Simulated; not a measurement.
# H8Ga2Na2, r2SCAN: a self-consistent calculation at fixed positions

Program: an electronic-structure code (development build), plane waves with its own PAW datasets. The cell is a crystal's, with a point defect. It was generated, and needn't be a real material.

## Input

Lengths are in Å, energies in eV and positions fractional. Keys for the starting density, mixing and convergence are left out.

```yaml
crystal:
  lattice:
    - [3.424092, 3.375925, -0.022459]
    - [3.399031, -3.348665, 0.026281]
    - [-0.003834, 0.05318, -7.421195]
  atoms:
    - { symbol: H, position: [0.139247, 0.221448, 0.771529] }
    - { symbol: H, position: [0.813136, 0.809713, 0.259051] }
    - { symbol: H, position: [0.242262, 0.168059, 0.26794] }
    - { symbol: Ga, position: [0.776875, 0.803294, 0.749257] }
    - { symbol: H, position: [0.673381, 0.314138, 0.563087] }
    - { symbol: H, position: [0.323389, 0.688471, 0.091603] }
    - { symbol: H, position: [0.298528, 0.675765, 0.417775] }
    - { symbol: H, position: [0.67825, 0.312666, 0.920216] }
    - { symbol: Na, position: [0.363861, 0.638363, 0.740436] }
    - { symbol: Na, position: [0.664225, 0.357357, 0.230194] }
    - { symbol: H, position: [0.832968, 0.125941, 0.751524] }
    - { symbol: Ga, position: [0.201959, 0.855158, 0.250618] }
kpoints:
  mp_grid: { grid: [4, 4, 3], shift: [0.5, 0.5, 0.0] }
magnetization:
  spin_polarized: false
scf:
  occupations: { method: fermi_dirac }
  lower_state_search: "off"
hamiltonian:
  pseudopotentials: { kind: paw }
  xc: r2scan
basis:
  ecutwfc: 500
```

## Result

- Free energy: -10678.9976 eV per cell, -889.9165 eV per atom (its zero depends on the PAW datasets)
- Energy extrapolated to zero smearing: -10678.9943 eV per cell
- Valence electrons: 52
- k-points at the start of the run: 24
- Spin: not polarised

Electrons near each atom are the smooth valence density's integral over a sphere (radii in Å: H 0.66, Ga 1.40, Na 1.40). The spheres may overlap, only waves up to 11 Å⁻¹ are summed, and the values aren't ionic charges.

| Atom | Electrons |
|---|---|
| H 1 | 0.53 |
| H 2 | 0.61 |
| H 3 | 0.72 |
| Ga 4 | 11.81 |
| H 5 | 0.53 |
| H 6 | 0.71 |
| H 7 | 0.69 |
| H 8 | 0.54 |
| Na 9 | 8.44 |
| Na 10 | 8.21 |
| H 11 | 0.57 |
| Ga 12 | 12.52 |

Long-wave Fourier components of the smooth valence density, as the integral over the cell of the density times exp(-iG·r), in electrons:

| h k l | d, Å | Re | Im |
|---|---|---|---|
| 0 0 1 | 7.421 | 0.30 | -0.28 |
| 1 0 0 | 4.808 | -4.05 | 1.02 |
| 0 1 0 | 4.771 | 0.57 | 17.2 |
| 1 0 1 | 4.053 | -10.1 | -0.80 |
| 0 1 -1 | 4.033 | 9.43 | 2.00 |
| 1 0 -1 | 4.018 | 9.64 | 3.04 |
| 0 1 1 | 3.993 | -9.97 | -4.33 |
| 0 0 2 | 3.710 | -35.3 | -2.06 |
| 1 1 0 | 3.412 | 16.5 | -0.01 |
| 1 -1 0 | 3.362 | 0.39 | -5.44 |
| 1 1 -1 | 3.101 | 8.30 | 15.1 |
| 1 1 1 | 3.098 | -7.45 | -15.7 |
| 1 -1 1 | 3.079 | -22.4 | 13.7 |
| 1 -1 -1 | 3.046 | 21.8 | -15.7 |

This state isn't known to be the ground state.
